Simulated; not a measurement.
# Os2, a composed functional: a self-consistent calculation at fixed positions

Program: an electronic-structure code (development build), plane waves with its own PAW datasets. The cell is a known structure type with other elements put in, then strained and with its atoms displaced. It was generated, and needn't be a real material.

## Input

Lengths are in Å, energies in eV and positions fractional. Keys for the starting density, mixing and convergence are left out.

```yaml
crystal:
  lattice:
    - [2.494889, -0.004089, -0.024129]
    - [-1.250986, 2.138588, 0.014396]
    - [-0.038939, 0.004344, 3.975218]
  atoms:
    - { symbol: Os, position: [0.304793, 0.594142, 0.284964] }
    - { symbol: Os, position: [0.581707, 0.287237, 0.794453] }
kpoints:
  mp_grid: { grid: [6, 6, 3], shift: [0, 0, 0] }
magnetization:
  spin_polarized: false
scf:
  occupations: { method: fermi_dirac }
hamiltonian:
  pseudopotentials: { kind: paw }
  xc:
    exchange: pbe
    correlation: pbe
    exx: { coeff: 0.419, omega: 0.319 }
basis:
  ecutwfc: 420
```

## Result

The hybrid ran on the mesh above. Its free energy and density were then corrected to a 8×8×5 mesh, by adding the change that a PBE run showed between the two meshes.

- Free energy: -22770.2400 eV per cell, -11385.1200 eV per atom (its zero depends on the PAW datasets)
- Valence electrons: 32
- k-points at the start of the run: 56
- Spin: not polarised

Electrons near each atom are the smooth valence density's integral over a sphere (radii in Å: Os 1.40). The spheres may overlap, only waves up to 11 Å⁻¹ are summed, and the values aren't ionic charges.

| Atom | Electrons |
|---|---|
| Os 1 | 16.69 |
| Os 2 | 16.69 |

Long-wave Fourier components of the smooth valence density, as its integral over the cell times exp(-iG·r), in electrons:

| h k l | d, Å | Re | Im |
|---|---|---|---|
| 0 0 1 | 3.975 | 0.67 | -0.17 |
| 1 -1 0 | 2.157 | -3.02 | 0.05 |
| 1 0 0 | 2.151 | -7.03 | -2.62 |
| 0 1 0 | 2.136 | -6.10 | -2.38 |
| 0 0 2 | 1.987 | -8.77 | 4.78 |
| 1 -1 -1 | 1.911 | -8.78 | -2.09 |
| 1 0 -1 | 1.905 | 5.65 | 3.92 |
| 0 1 1 | 1.884 | 7.17 | 0.89 |
| 1 -1 1 | 1.882 | 8.28 | -2.25 |
| 0 1 -1 | 1.880 | -6.10 | -4.37 |
| 1 0 1 | 1.880 | -6.99 | -0.75 |
| 1 -1 -2 | 1.475 | 0.89 | 0.47 |
| 1 0 -2 | 1.471 | 2.14 | 2.47 |
| 0 1 2 | 1.457 | 2.80 | -0.35 |

This state isn't known to be the ground state.
